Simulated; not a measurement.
# O16Zn4Ag8Ge4, a composed functional: a self-consistent calculation at fixed positions

Program: an electronic-structure code (development build), plane waves with its own PAW datasets. The cell is strained, with displaced atoms. It was generated, and needn't be a real material.

## Input

Lengths are in Å, energies in eV and positions fractional. Keys for the starting density, mixing and convergence are left out.

```yaml
crystal:
  lattice:
    - [7.102044, 0.238935, -0.268391]
    - [0.004465, 5.526024, 5.490123]
    - [-0.371707, -5.502642, 5.46789]
  atoms:
    - { symbol: O, position: [0.251136, 0.049134, 0.277299] }
    - { symbol: O, position: [0.260721, 0.553582, 0.773299] }
    - { symbol: O, position: [0.756318, 0.532224, 0.302903] }
    - { symbol: O, position: [0.76986, 0.024766, 0.805937] }
    - { symbol: Zn, position: [0.007705, 0.596302, 0.415535] }
    - { symbol: Zn, position: [0.019014, 0.09241, 0.913901] }
    - { symbol: Zn, position: [0.511917, 0.15996, 0.357507] }
    - { symbol: Zn, position: [0.503783, 0.654358, 0.843027] }
    - { symbol: O, position: [0.742964, 0.047395, 0.398726] }
    - { symbol: O, position: [0.72584, 0.540328, 0.876609] }
    - { symbol: O, position: [0.229745, 0.639919, 0.291238] }
    - { symbol: O, position: [0.227857, 0.134279, 0.780712] }
    - { symbol: O, position: [0.540145, 0.249892, 0.143095] }
    - { symbol: O, position: [0.543725, 0.749638, 0.635806] }
    - { symbol: O, position: [0.044108, 0.883534, 0.007856] }
    - { symbol: O, position: [0.03197, 0.385217, 0.491912] }
    - { symbol: Ag, position: [0.751566, 0.854642, 0.153581] }
    - { symbol: Ag, position: [0.746989, 0.348469, 0.659009] }
    - { symbol: Ag, position: [0.252515, 0.394499, 0.103531] }
    - { symbol: Ag, position: [0.253674, 0.910375, 0.595535] }
    - { symbol: Ge, position: [0.249831, 0.842064, 0.161337] }
    - { symbol: Ge, position: [0.256892, 0.3591, 0.669801] }
    - { symbol: Ge, position: [0.754415, 0.407332, 0.092195] }
    - { symbol: Ge, position: [0.762842, 0.912103, 0.588681] }
    - { symbol: O, position: [0.923181, 0.243334, 0.086319] }
    - { symbol: O, position: [0.922155, 0.752809, 0.576219] }
    - { symbol: O, position: [0.422377, 0.838073, 0.000983] }
    - { symbol: O, position: [0.4333, 0.314846, 0.4999] }
    - { symbol: Ag, position: [0.50239, 0.60431, 0.40659] }
    - { symbol: Ag, position: [0.49332, 0.097962, 0.911287] }
    - { symbol: Ag, position: [0.011801, 0.169173, 0.3597] }
    - { symbol: Ag, position: [0.9975, 0.654437, 0.866686] }
kpoints:
  mp_grid: { grid: [3, 3, 3], shift: [0.0, 0.0, 0.0] }
magnetization:
  spin_polarized: false
scf:
  occupations: { method: methfessel_paxton, width: 0.0105 }
  lower_state_search: "off"
hamiltonian:
  pseudopotentials: { kind: paw }
  xc: { exchange: { rpw86: 0.31, slater: 0.69 }, correlation: pbe }
basis:
  ecutwfc: 420
```

## Result

- Free energy: -98604.9086 eV per cell, -3081.4034 eV per atom (its zero depends on the PAW datasets)
- Energy extrapolated to zero smearing: -98604.9086 eV per cell
- Valence electrons: 352
- k-points at the start of the run: 14
- Spin: not polarised

Electrons near each atom are the smooth valence density's integral over a sphere (radii in Å: O 0.95, Zn 1.40, Ag 1.40, Ge 1.40). The spheres may overlap, only waves up to 11 Å⁻¹ are summed, and the values aren't ionic charges.

| Atom | Electrons |
|---|---|
| O 1 | 5.61 |
| O 2 | 5.70 |
| O 3 | 5.58 |
| O 4 | 5.57 |
| Zn 5 | 12.43 |
| Zn 6 | 12.30 |
| Zn 7 | 12.56 |
| Zn 8 | 12.44 |
| O 9 | 5.66 |
| O 10 | 5.64 |
| O 11 | 5.62 |
| O 12 | 5.61 |
| O 13 | 5.61 |
| O 14 | 5.61 |
| O 15 | 5.73 |
| O 16 | 5.70 |
| Ag 17 | 17.80 |
| Ag 18 | 17.84 |
| Ag 19 | 17.84 |
| Ag 20 | 17.85 |
| Ge 21 | 14.15 |
| Ge 22 | 13.84 |
| Ge 23 | 13.76 |
| Ge 24 | 14.23 |
| O 25 | 5.66 |
| O 26 | 5.74 |
| O 27 | 5.62 |
| O 28 | 5.63 |
| Ag 29 | 18.25 |
| Ag 30 | 18.21 |
| Ag 31 | 18.37 |
| Ag 32 | 18.16 |

Long-wave Fourier components of the smooth valence density, as the integral over the cell of the density times exp(-iG·r), in electrons:

| h k l | d, Å | Re | Im |
|---|---|---|---|
| 0 1 0 | 7.789 | 0.79 | -1.69 |
| 0 0 1 | 7.729 | -0.92 | -0.95 |
| 1 0 0 | 7.077 | 0.70 | -1.64 |
| 0 1 -1 | 5.505 | 14.8 | 2.21 |
| 1 0 -1 | 5.495 | 1.64 | 0.52 |
| 0 1 1 | 5.468 | -0.06 | -0.06 |
| 1 -1 0 | 5.245 | 1.89 | -2.27 |
| 1 1 0 | 5.231 | -0.35 | -1.58 |
| 1 0 1 | 4.981 | 0.03 | -3.39 |
| 1 1 -1 | 4.495 | -4.19 | 14.0 |
| 1 -1 -1 | 4.485 | -16.4 | -5.82 |
| 1 -1 1 | 4.209 | 3.20 | -15.1 |
| 1 1 1 | 4.185 | -11.5 | 1.59 |
| 0 2 0 | 3.895 | -1.01 | -0.55 |

This state isn't known to be the ground state.
